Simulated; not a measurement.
# SnMnPd2, r2SCAN with spin-orbit coupling: a self-consistent calculation at fixed positions

Program: an electronic-structure code (development build), plane waves with its own PAW datasets. The cell is strained, with displaced atoms. It was generated, and needn't be a real material.

## Input

Lengths are in Å, energies in eV and positions fractional. Keys for the starting density, mixing and convergence are left out.

```yaml
crystal:
  lattice:
    - [0.00619, 3.164664, 3.179274]
    - [3.173691, 0.000867, 3.184597]
    - [3.176734, 3.17303, -0.002176]
  atoms:
    - { symbol: Sn, position: [0.573377, 0.504731, 0.483082] }
    - { symbol: Mn, position: [0.011009, 0.027057, 0.909521] }
    - { symbol: Pd, position: [0.293973, 0.249726, 0.20667] }
    - { symbol: Pd, position: [0.809211, 0.740919, 0.760399] }
kpoints:
  mp_grid: { grid: [5, 5, 5], shift: [0.5, 0.0, 0.0] }
magnetization:
  noncollinear: true
  spin_orbit: true
scf:
  occupations: { method: gaussian, width: 0.0153 }
hamiltonian:
  pseudopotentials: { kind: paw_fr }
  xc: r2scan
basis:
  ecutwfc: 500
```

## Result

- Free energy: -23886.7688 eV per cell, -5971.6922 eV per atom (its zero depends on the PAW datasets)
- Energy extrapolated to zero smearing: -23886.7683 eV per cell
- Valence electrons: 65
- k-points at the start of the run: 63
- Spin: spinor wavefunctions, with every site's spin moment under 0.01 μB

Electrons near each atom are the smooth valence density's integral over a sphere (radii in Å: Sn 1.40, Mn 1.40, Pd 1.40). The spheres may overlap, only waves up to 11 Å⁻¹ are summed, and the values aren't ionic charges.

| Atom | Electrons |
|---|---|
| Sn 1 | 12.43 |
| Mn 2 | 14.48 |
| Pd 3 | 17.47 |
| Pd 4 | 17.49 |

Long-wave Fourier components of the smooth valence density, as the integral over the cell of the density times exp(-iG·r), in electrons:

| h k l | d, Å | Re | Im |
|---|---|---|---|
| 0 0 1 | 3.671 | 4.81 | 5.70 |
| 1 1 1 | 3.667 | -2.77 | 8.31 |
| 0 1 0 | 3.666 | 1.20 | -1.73 |
| 1 0 0 | 3.658 | 4.28 | 3.00 |
| 1 1 0 | 3.183 | -5.35 | 0.50 |
| 0 1 1 | 3.172 | -5.49 | 1.66 |
| 1 0 1 | 3.168 | -5.82 | 7.47 |
| 0 1 -1 | 2.248 | 29.1 | -7.71 |
| 1 2 1 | 2.248 | 30.8 | -3.87 |
| 1 0 -1 | 2.246 | 27.5 | -15.4 |
| 1 1 2 | 2.245 | 27.2 | 3.47 |
| 2 1 1 | 2.243 | 26.7 | -10.6 |
| 1 -1 0 | 2.238 | 29.9 | -7.62 |
| 1 2 0 | 1.919 | 2.38 | -0.42 |

A later search on this cell and these settings reached a lower state, so the state above isn't the ground state.
